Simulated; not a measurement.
# Au2Pd6Cs2, a composed functional: a self-consistent calculation at fixed positions

Program: an electronic-structure code (development build), plane waves with its own PAW datasets. The cell is a known structure type with other elements put in, at an estimated volume. It was generated, and needn't be a real material.

## Input

Lengths are in Å, energies in eV and positions fractional. Keys for the starting density, mixing and convergence are left out.

```yaml
crystal:
  lattice:
    - [0.0, 6.844909, 0.0]
    - [6.844909, 0.0, 0.0]
    - [3.422454, 3.422454, -4.987727]
  atoms:
    - { symbol: Au, position: [0.0, 0.0, 0.0] }
    - { symbol: Au, position: [0.5, 0.5, 0.0] }
    - { symbol: Pd, position: [0.222, 0.222, 0.0] }
    - { symbol: Pd, position: [0.222, 0.778, 0.0] }
    - { symbol: Pd, position: [0.778, 0.778, 0.0] }
    - { symbol: Pd, position: [0.778, 0.222, 0.0] }
    - { symbol: Pd, position: [0.7122, 0.7122, 0.5756] }
    - { symbol: Pd, position: [0.2878, 0.2878, 0.4244] }
    - { symbol: Cs, position: [0.75, 0.25, 0.5] }
    - { symbol: Cs, position: [0.25, 0.75, 0.5] }
kpoints:
  mp_grid: { grid: [3, 3, 4], shift: [0.0, 0.0, 0.0] }
magnetization:
  spin_polarized: false
scf:
  occupations: { method: tetrahedron }
  lower_state_search: "off"
hamiltonian:
  pseudopotentials: { kind: paw }
  xc: { exchange: r2scan, correlation: pbe }
basis:
  ecutwfc: 500
```

## Result

- Free energy: -79592.0461 eV per cell, -7959.2046 eV per atom (its zero depends on the PAW datasets)
- Valence electrons: 164
- k-points at the start of the run: 14
- Spin: not polarised

Electrons near each atom are the smooth valence density's integral over a sphere (radii in Å: Au 1.40, Pd 1.40, Cs 1.40). The spheres may overlap, only waves up to 11 Å⁻¹ are summed, and the values aren't ionic charges.

| Atom | Electrons |
|---|---|
| Au 1 | 19.32 |
| Au 2 | 18.77 |
| Pd 3 | 17.59 |
| Pd 4 | 17.59 |
| Pd 5 | 17.59 |
| Pd 6 | 17.59 |
| Pd 7 | 17.63 |
| Pd 8 | 17.63 |
| Cs 9 | 6.72 |
| Cs 10 | 6.72 |

Long-wave Fourier components of the smooth valence density, as its integral over the cell times exp(-iG·r), in electrons:

| h k l | d, Å | Re | Im |
|---|---|---|---|
| 0 1 0 | 5.644 | 3.60 | 0.00 |
| 0 1 1 | 5.644 | 3.60 | 0.00 |
| 1 0 0 | 5.644 | 3.60 | 0.00 |
| 1 0 1 | 5.644 | 3.60 | 0.00 |
| 0 0 1 | 4.988 | 53.7 | 0.00 |
| 1 1 1 | 4.840 | 51.9 | 0.00 |
| 1 -1 0 | 4.840 | 52.0 | 0.00 |
| 1 1 0 | 3.474 | 12.4 | 0.00 |
| 1 1 2 | 3.474 | 12.4 | 0.00 |
| 1 -1 1 | 3.474 | 12.4 | 0.00 |
| 1 -1 -1 | 3.474 | 12.4 | 0.00 |
| 0 2 1 | 3.422 | 10.9 | 0.00 |
| 2 0 1 | 3.422 | 10.9 | 0.00 |
| 0 1 2 | 2.991 | 23.6 | 0.00 |

This state isn't known to be the ground state.
